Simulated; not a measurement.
# O5B2Tl6, a composed functional: a self-consistent calculation at fixed positions

Program: an electronic-structure code (development build), plane waves with its own PAW datasets. The cell is a crystal's, with a point defect. It was generated, and needn't be a real material.

## Input

Lengths are in Å, energies in eV and positions fractional. Keys for the starting density, mixing and convergence are left out.

```yaml
crystal:
  lattice:
    - [8.946833, -0.173039, 0.009991]
    - [-4.623273, 8.472922, 0.049166]
    - [0.004067, 0.025455, 3.633982]
  atoms:
    - { symbol: O, position: [0.573502, 0.161339, 0.269017] }
    - { symbol: O, position: [0.41058, 0.568741, 0.732045] }
    - { symbol: O, position: [0.831707, 0.402117, 0.227981] }
    - { symbol: O, position: [0.44129, 0.848564, 0.734343] }
    - { symbol: O, position: [0.153045, 0.573983, 0.724476] }
    - { symbol: B, position: [0.660123, 0.334557, 0.255543] }
    - { symbol: B, position: [0.332067, 0.657704, 0.768055] }
    - { symbol: Tl, position: [0.306207, 0.348856, 0.259551] }
    - { symbol: Tl, position: [0.935238, 0.298493, 0.767286] }
    - { symbol: Tl, position: [0.649398, 0.930475, 0.284129] }
    - { symbol: Tl, position: [0.71426, 0.652311, 0.724915] }
    - { symbol: Tl, position: [0.06118, 0.704513, 0.213742] }
    - { symbol: Tl, position: [0.357185, 0.052163, 0.746458] }
kpoints:
  mp_grid: { grid: [3, 2, 5], shift: [0.5, 0.0, 0.5] }
magnetization:
  spin_polarized: false
scf:
  occupations: { method: fermi_dirac, width: 0.0152 }
  lower_state_search: "off"
hamiltonian:
  pseudopotentials: { kind: paw }
  xc: { exchange: pbe, correlation: lyp }
basis:
  ecutwfc: 420
```

## Result

- Free energy: -71729.0119 eV per cell, -5517.6163 eV per atom (its zero depends on the PAW datasets)
- Energy extrapolated to zero smearing: -71729.0119 eV per cell
- Valence electrons: 114
- k-points at the start of the run: 16
- Spin: not polarised

Electrons near each atom are the smooth valence density's integral over a sphere (radii in Å: O 0.95, B 1.15, Tl 1.40). The spheres may overlap, only waves up to 11 Å⁻¹ are summed, and the values aren't ionic charges.

| Atom | Electrons |
|---|---|
| O 1 | 5.73 |
| O 2 | 5.83 |
| O 3 | 5.84 |
| O 4 | 5.67 |
| O 5 | 5.79 |
| B 6 | 4.12 |
| B 7 | 4.60 |
| Tl 8 | 11.18 |
| Tl 9 | 11.23 |
| Tl 10 | 11.23 |
| Tl 11 | 11.21 |
| Tl 12 | 11.19 |
| Tl 13 | 11.22 |

Long-wave Fourier components of the smooth valence density, as its integral over the cell times exp(-iG·r), in electrons:

| h k l | d, Å | Re | Im |
|---|---|---|---|
| 0 1 0 | 8.381 | -10.2 | 2.64 |
| 1 -1 0 | 8.015 | -18.3 | 4.05 |
| 1 0 0 | 7.771 | -11.2 | -1.34 |
| 1 -2 0 | 4.820 | -10.9 | -6.19 |
| 1 1 0 | 4.661 | -19.3 | 1.24 |
| 2 -1 0 | 4.471 | -14.2 | -5.26 |
| 0 2 0 | 4.191 | -5.42 | -1.22 |
| 2 -2 0 | 4.007 | 1.57 | 4.62 |
| 2 0 0 | 3.885 | -3.82 | 5.65 |
| 0 0 1 | 3.634 | -2.60 | 5.10 |
| 0 1 1 | 3.350 | -10.9 | -5.07 |
| 0 1 -1 | 3.318 | 8.21 | 2.95 |
| 1 -1 -1 | 3.315 | 6.03 | -3.59 |
| 1 -1 1 | 3.304 | -10.3 | -1.83 |

This state isn't known to be the ground state.
